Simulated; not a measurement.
# RuN2C2S2, r2SCAN: a self-consistent calculation at fixed positions

Program: an electronic-structure code (development build), plane waves with its own PAW datasets. The cell is a known structure type with other elements put in, then strained and with its atoms displaced. It was generated, and needn't be a real material.

## Input

Lengths are in Å, energies in eV and positions fractional. Keys for the starting density, mixing and convergence are left out.

```yaml
crystal:
  lattice:
    - [0.004191, 3.866622, 0.002071]
    - [5.546249, -1.927315, -0.005123]
    - [1.821627, -0.001325, -6.13273]
  atoms:
    - { symbol: Ru, position: [0.990193, 0.006624, 0.98244] }
    - { symbol: "N", position: [0.863151, 0.726966, 0.833961] }
    - { symbol: "N", position: [0.147011, 0.285201, 0.15961] }
    - { symbol: C, position: [0.775179, 0.520432, 0.787216] }
    - { symbol: C, position: [0.250467, 0.502215, 0.197563] }
    - { symbol: S, position: [0.635779, 0.248193, 0.748465] }
    - { symbol: S, position: [0.391147, 0.763645, 0.26714] }
kpoints:
  mp_grid: { grid: [5, 4, 3], shift: [0.5, 0.0, 0.0] }
magnetization:
  spin_polarized: false
scf:
  occupations: { method: fermi_dirac, width: 0.0128 }
  lower_state_search: "off"
hamiltonian:
  pseudopotentials: { kind: paw }
  xc: r2scan
total_charge: 1
basis:
  ecutwfc: 500
```

## Result

- Free energy: -8975.8351 eV per cell, -1282.2622 eV per atom (its zero depends on the PAW datasets)
- Energy extrapolated to zero smearing: -8975.8325 eV per cell
- Valence electrons: 45
- k-points at the start of the run: 31
- Spin: not polarised

Electrons near each atom are the smooth valence density's integral over a sphere (radii in Å: Ru 1.40, N 1.02, C 1.06, S 1.32). The spheres may overlap, only waves up to 11 Å⁻¹ are summed, and the values aren't ionic charges.

| Atom | Electrons |
|---|---|
| Ru 1 | 14.74 |
| N 2 | 5.08 |
| N 3 | 4.98 |
| C 4 | 4.52 |
| C 5 | 4.35 |
| S 6 | 5.62 |
| S 7 | 5.48 |

Long-wave Fourier components of the smooth valence density, as its integral over the cell times exp(-iG·r), in electrons:

| h k l | d, Å | Re | Im |
|---|---|---|---|
| 0 0 1 | 6.131 | 19.8 | 1.71 |
| 0 1 0 | 5.317 | 5.67 | -0.08 |
| 0 1 1 | 4.743 | 10.9 | 0.36 |
| 1 0 0 | 3.637 | 11.4 | 0.92 |
| 1 -1 0 | 3.631 | 11.0 | 1.40 |
| 0 1 -1 | 3.547 | 8.73 | -1.92 |
| 1 0 1 | 3.269 | -0.45 | 2.45 |
| 1 -1 -1 | 3.269 | -0.18 | 0.23 |
| 0 0 2 | 3.066 | -2.32 | 2.18 |
| 0 1 2 | 3.061 | 7.13 | 1.89 |
| 1 0 -1 | 3.003 | 23.8 | -1.46 |
| 1 -1 1 | 2.998 | 23.4 | 2.02 |
| 0 2 1 | 2.742 | 9.82 | 0.13 |
| 0 2 0 | 2.659 | 2.50 | -0.52 |

This state isn't known to be the ground state.
